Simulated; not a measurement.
# Fe4P4, a composed functional: a self-consistent calculation at fixed positions

Program: an electronic-structure code (development build), plane waves with its own PAW datasets. The cell matches entry 9017753 of the Crystallography Open Database, at 0.974 times its volume per atom.

## Input

Lengths are in Å, energies in eV and positions fractional. Keys for the starting density, mixing and convergence are left out.

```yaml
crystal:
  lattice:
    - [5.05409062, 0.0, 0.0]
    - [0.0, 3.22236685, 0.0]
    - [0.0, 0.0, 5.64484135]
  atoms:
    - { symbol: Fe, position: [0.0015, 0.25, 0.2007] }
    - { symbol: Fe, position: [0.4985, 0.75, 0.7007] }
    - { symbol: Fe, position: [0.5015, 0.25, 0.2993] }
    - { symbol: Fe, position: [0.9985, 0.75, 0.7993] }
    - { symbol: P, position: [0.1926, 0.25, 0.5775] }
    - { symbol: P, position: [0.3074, 0.75, 0.0775] }
    - { symbol: P, position: [0.6926, 0.25, 0.9225] }
    - { symbol: P, position: [0.8074, 0.75, 0.4225] }
kpoints:
  mp_grid: { grid: [4, 6, 3], shift: [0.0, 0.5, 0.0] }
magnetization:
  spin_polarized: false
scf:
  occupations: { method: fermi_dirac }
  lower_state_search: "off"
hamiltonian:
  pseudopotentials: { kind: paw }
  xc: { exchange: slater, correlation: lyp }
basis:
  ecutwfc: 420
```

## Result

- Free energy: -20423.8761 eV per cell, -2552.9845 eV per atom (its zero depends on the PAW datasets)
- Energy extrapolated to zero smearing: -20423.7366 eV per cell
- Valence electrons: 84
- k-points at the start of the run: 18
- Spin: not polarised

Electrons near each atom are the smooth valence density's integral over a sphere (radii in Å: Fe 1.40, P 1.39). The spheres may overlap, only waves up to 11 Å⁻¹ are summed, and the values aren't ionic charges.

| Atom | Electrons |
|---|---|
| Fe 1 | 16.61 |
| Fe 2 | 16.61 |
| Fe 3 | 16.61 |
| Fe 4 | 16.61 |
| P 5 | 5.16 |
| P 6 | 5.16 |
| P 7 | 5.16 |
| P 8 | 5.16 |

Long-wave Fourier components of the smooth valence density, as its integral over the cell times exp(-iG·r), in electrons:

| h k l | d, Å | Re | Im |
|---|---|---|---|
| 1 0 1 | 3.765 | 12.4 | 0.00 |
| 1 0 -1 | 3.765 | 12.4 | 0.00 |
| 0 0 2 | 2.822 | -32.7 | 0.00 |
| 0 1 1 | 2.799 | -39.2 | 0.00 |
| 0 1 -1 | 2.799 | 39.2 | 0.00 |
| 2 0 0 | 2.527 | 37.7 | 0.00 |
| 1 0 2 | 2.464 | -3.23 | 0.00 |
| 1 0 -2 | 2.464 | 3.23 | 0.00 |
| 1 1 1 | 2.448 | 3.14 | 0.00 |
| 1 1 -1 | 2.448 | 3.14 | 0.00 |
| 1 -1 1 | 2.448 | -3.14 | 0.00 |
| 1 -1 -1 | 2.448 | -3.14 | 0.00 |
| 2 0 1 | 2.307 | 0.34 | 0.00 |
| 2 0 -1 | 2.307 | -0.34 | 0.00 |

This state isn't known to be the ground state.
